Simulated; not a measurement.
# Ta4Mn8, r2SCAN: a self-consistent calculation at fixed positions

Program: an electronic-structure code (development build), plane waves with its own PAW datasets. The cell is disordered. It was generated, and needn't be a real material.

## Input

Lengths are in Å, energies in eV and positions fractional. Keys for the starting density, mixing and convergence are left out.

```yaml
crystal:
  lattice:
    - [6.300728, -0.883696, 0.381981]
    - [0.589866, 4.487305, 0.176419]
    - [-0.450675, -0.253671, 5.924191]
  atoms:
    - { symbol: Ta, position: [0.229252, 0.828994, 0.958357] }
    - { symbol: Ta, position: [0.08583, 0.904489, 0.378229] }
    - { symbol: Ta, position: [0.859519, 0.103569, 0.003609] }
    - { symbol: Ta, position: [0.823819, 0.437643, 0.377838] }
    - { symbol: Mn, position: [0.182538, 0.392009, 0.209441] }
    - { symbol: Mn, position: [0.516586, 0.732003, 0.240251] }
    - { symbol: Mn, position: [0.071842, 0.350649, 0.701107] }
    - { symbol: Mn, position: [0.452677, 0.183166, 0.422344] }
    - { symbol: Mn, position: [0.749014, 0.971998, 0.588313] }
    - { symbol: Mn, position: [0.493352, 0.19493, 0.814757] }
    - { symbol: Mn, position: [0.756717, 0.599858, 0.856833] }
    - { symbol: Mn, position: [0.36661, 0.635347, 0.590816] }
kpoints:
  mp_grid: { grid: [3, 4, 3], shift: [0.5, 0.0, 0.0] }
magnetization:
  spin_polarized: false
scf:
  occupations: { method: fermi_dirac, width: 0.0372 }
  lower_state_search: "off"
hamiltonian:
  pseudopotentials: { kind: paw }
  xc: r2scan
basis:
  ecutwfc: 500
```

## Result

- Free energy: -70998.3089 eV per cell, -5916.5257 eV per atom (its zero depends on the PAW datasets)
- Energy extrapolated to zero smearing: -70998.2727 eV per cell
- Valence electrons: 172
- k-points at the start of the run: 19
- Spin: not polarised

Electrons near each atom are the smooth valence density's integral over a sphere (radii in Å: Ta 1.40, Mn 1.40). The spheres may overlap, only waves up to 11 Å⁻¹ are summed, and the values aren't ionic charges.

| Atom | Electrons |
|---|---|
| Ta 1 | 11.47 |
| Ta 2 | 11.61 |
| Ta 3 | 11.59 |
| Ta 4 | 11.58 |
| Mn 5 | 15.11 |
| Mn 6 | 14.87 |
| Mn 7 | 14.87 |
| Mn 8 | 15.14 |
| Mn 9 | 15.17 |
| Mn 10 | 14.80 |
| Mn 11 | 14.79 |
| Mn 12 | 15.04 |

Long-wave Fourier components of the smooth valence density, as its integral over the cell times exp(-iG·r), in electrons:

| h k l | d, Å | Re | Im |
|---|---|---|---|
| 1 0 0 | 6.373 | -8.30 | -2.67 |
| 0 0 1 | 5.946 | -15.3 | 5.05 |
| 0 1 0 | 4.529 | -4.34 | -5.59 |
| 1 0 -1 | 4.368 | 20.7 | 2.65 |
| 1 0 1 | 4.327 | -3.66 | 2.56 |
| 1 -1 0 | 3.703 | -3.63 | 15.5 |
| 1 1 0 | 3.681 | -7.30 | 1.25 |
| 0 1 -1 | 3.626 | -7.76 | 1.91 |
| 0 1 1 | 3.580 | 4.95 | 3.66 |
| 2 0 0 | 3.187 | -1.87 | 4.23 |
| 1 1 -1 | 3.153 | 11.4 | -7.72 |
| 1 -1 1 | 3.151 | 5.23 | -11.3 |
| 1 -1 -1 | 3.135 | -3.16 | -3.24 |
| 1 1 1 | 3.107 | -7.40 | -15.0 |

This state isn't known to be the ground state.
